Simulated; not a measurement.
# Co3S2Mn2, PBE: a self-consistent calculation at fixed positions

Program: an electronic-structure code (development build), plane waves with its own PAW datasets. The cell is a known structure type with other elements put in, at an estimated volume. It was generated, and needn't be a real material.

## Input

Lengths are in Å, energies in eV and positions fractional. Keys for the starting density, mixing and convergence are left out.

```yaml
crystal:
  lattice:
    - [2.465028, 4.269549, 0.0]
    - [-2.465028, 4.269549, 0.0]
    - [0.0, -2.846363, 4.026755]
  atoms:
    - { symbol: Co, position: [0.0, 0.0, 0.5] }
    - { symbol: Co, position: [0.5, 0.0, 0.5] }
    - { symbol: Co, position: [0.0, 0.5, 0.5] }
    - { symbol: S, position: [0.283, 0.283, 0.849] }
    - { symbol: S, position: [0.717, 0.717, 0.151] }
    - { symbol: Mn, position: [0.5, 0.5, 0.5] }
    - { symbol: Mn, position: [0.0, 0.0, 0.0] }
kpoints:
  mp_grid: { grid: [5, 5, 5], shift: [0.0, 0.0, 0.0] }
magnetization:
  spin_polarized: true
  magnetic_field: 385.63
scf:
  occupations: { method: tetrahedron }
hamiltonian:
  pseudopotentials: { kind: paw }
  xc: pbe
basis:
  ecutwfc: 420
```

## Result

- Free energy: -24979.7859 eV per cell, -3568.5408 eV per atom (its zero depends on the PAW datasets)
- Valence electrons: 93
- k-points at the start of the run: 19
- Spin: collinear
- Total spin moment of the cell: about 7.2 μB

Electrons near each atom are the smooth valence density's integral over a sphere (radii in Å: Co 1.39, S 1.32, Mn 1.40). The spheres may overlap, only waves up to 11 Å⁻¹ are summed, and the values aren't ionic charges. The spin moments are the program's own, from other spheres that don't overlap.

| Atom | Electrons | Spin moment, μB |
|---|---|---|
| Co 1 | 18.00 | 0.13 |
| Co 2 | 18.00 | 0.13 |
| Co 3 | 18.00 | 0.13 |
| S 4 | 6.18 | -0.02 |
| S 5 | 6.18 | -0.02 |
| Mn 6 | 14.54 | 3.21 |
| Mn 7 | 14.48 | 3.44 |

Long-wave Fourier components of the smooth valence density, as its integral over the cell times exp(-iG·r), in electrons:

| h k l | d, Å | Re | Im |
|---|---|---|---|
| 0 0 1 | 4.027 | -38.5 | 0.00 |
| 0 1 0 | 4.026 | 12.7 | 0.00 |
| 1 0 0 | 4.026 | 12.7 | 0.00 |
| 1 1 -1 | 4.026 | 12.7 | 0.00 |
| 1 1 0 | 3.486 | 3.11 | 0.00 |
| 0 1 -1 | 3.486 | 3.11 | 0.00 |
| 1 0 -1 | 3.486 | 3.11 | 0.00 |
| 0 1 1 | 2.466 | 9.15 | 0.00 |
| 1 0 1 | 2.466 | 9.15 | 0.00 |
| 1 1 -2 | 2.466 | 9.15 | 0.00 |
| 1 2 -1 | 2.465 | 10.2 | 0.00 |
| 1 -1 0 | 2.465 | 10.2 | 0.00 |
| 2 1 -1 | 2.465 | 10.2 | 0.00 |
| 1 1 1 | 2.103 | 8.16 | 0.00 |

This state isn't known to be the ground state.
